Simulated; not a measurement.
# ReCS4, PBE: a self-consistent calculation at fixed positions

Program: an electronic-structure code (development build), plane waves with its own PAW datasets. The cell is a crystal's, with a point defect. It was generated, and needn't be a real material.

## Input

Lengths are in Å, energies in eV and positions fractional. Keys for the starting density, mixing and convergence are left out.

```yaml
crystal:
  lattice:
    - [3.313377, 2.885939, -0.011828]
    - [3.30293, -2.873974, 0.009531]
    - [0.00322, 0.034296, -9.078974]
  atoms:
    - { symbol: Re, position: [0.004346, 0.009133, 0.502951] }
    - { symbol: C, position: [0.49827, 0.479429, 0.991918] }
    - { symbol: S, position: [0.203337, 0.806114, 0.857323] }
    - { symbol: S, position: [0.322709, 0.69926, 0.381728] }
    - { symbol: S, position: [0.802265, 0.196744, 0.145349] }
    - { symbol: S, position: [0.695277, 0.310547, 0.634781] }
kpoints:
  mp_grid: { grid: [4, 4, 2], shift: [0.0, 0.5, 0.5] }
magnetization:
  spin_polarized: false
scf:
  occupations: { method: fermi_dirac }
  lower_state_search: "off"
hamiltonian:
  pseudopotentials: { kind: paw }
  xc: pbe
basis:
  ecutwfc: 420
```

## Result

- Free energy: -14715.0062 eV per cell, -2452.5010 eV per atom (its zero depends on the PAW datasets)
- Energy extrapolated to zero smearing: -14714.8632 eV per cell
- Valence electrons: 43
- k-points at the start of the run: 16
- Spin: not polarised

Electrons near each atom are the smooth valence density's integral over a sphere (radii in Å: Re 1.40, C 1.06, S 1.32). The spheres may overlap, only waves up to 11 Å⁻¹ are summed, and the values aren't ionic charges.

| Atom | Electrons |
|---|---|
| Re 1 | 13.58 |
| C 2 | 2.98 |
| S 3 | 4.83 |
| S 4 | 5.36 |
| S 5 | 4.81 |
| S 6 | 5.35 |

Long-wave Fourier components of the smooth valence density, as its integral over the cell times exp(-iG·r), in electrons:

| h k l | d, Å | Re | Im |
|---|---|---|---|
| 0 0 1 | 9.079 | -11.0 | 0.78 |
| 0 0 2 | 4.539 | 12.0 | -0.08 |
| 1 0 0 | 4.352 | 7.27 | -0.18 |
| 0 1 0 | 4.337 | 7.89 | -0.92 |
| 1 0 1 | 3.934 | -8.93 | 0.45 |
| 0 1 -1 | 3.921 | -9.18 | 0.12 |
| 1 0 -1 | 3.915 | -10.1 | 0.21 |
| 0 1 1 | 3.905 | -9.99 | -0.19 |
| 1 1 0 | 3.308 | 22.8 | -1.10 |
| 1 0 2 | 3.151 | 16.2 | -1.81 |
| 0 1 -2 | 3.144 | 16.2 | 0.19 |
| 1 0 -2 | 3.132 | -4.06 | 0.05 |
| 0 1 2 | 3.127 | -4.06 | -0.48 |
| 1 1 1 | 3.109 | -7.03 | 1.74 |

This state isn't known to be the ground state.
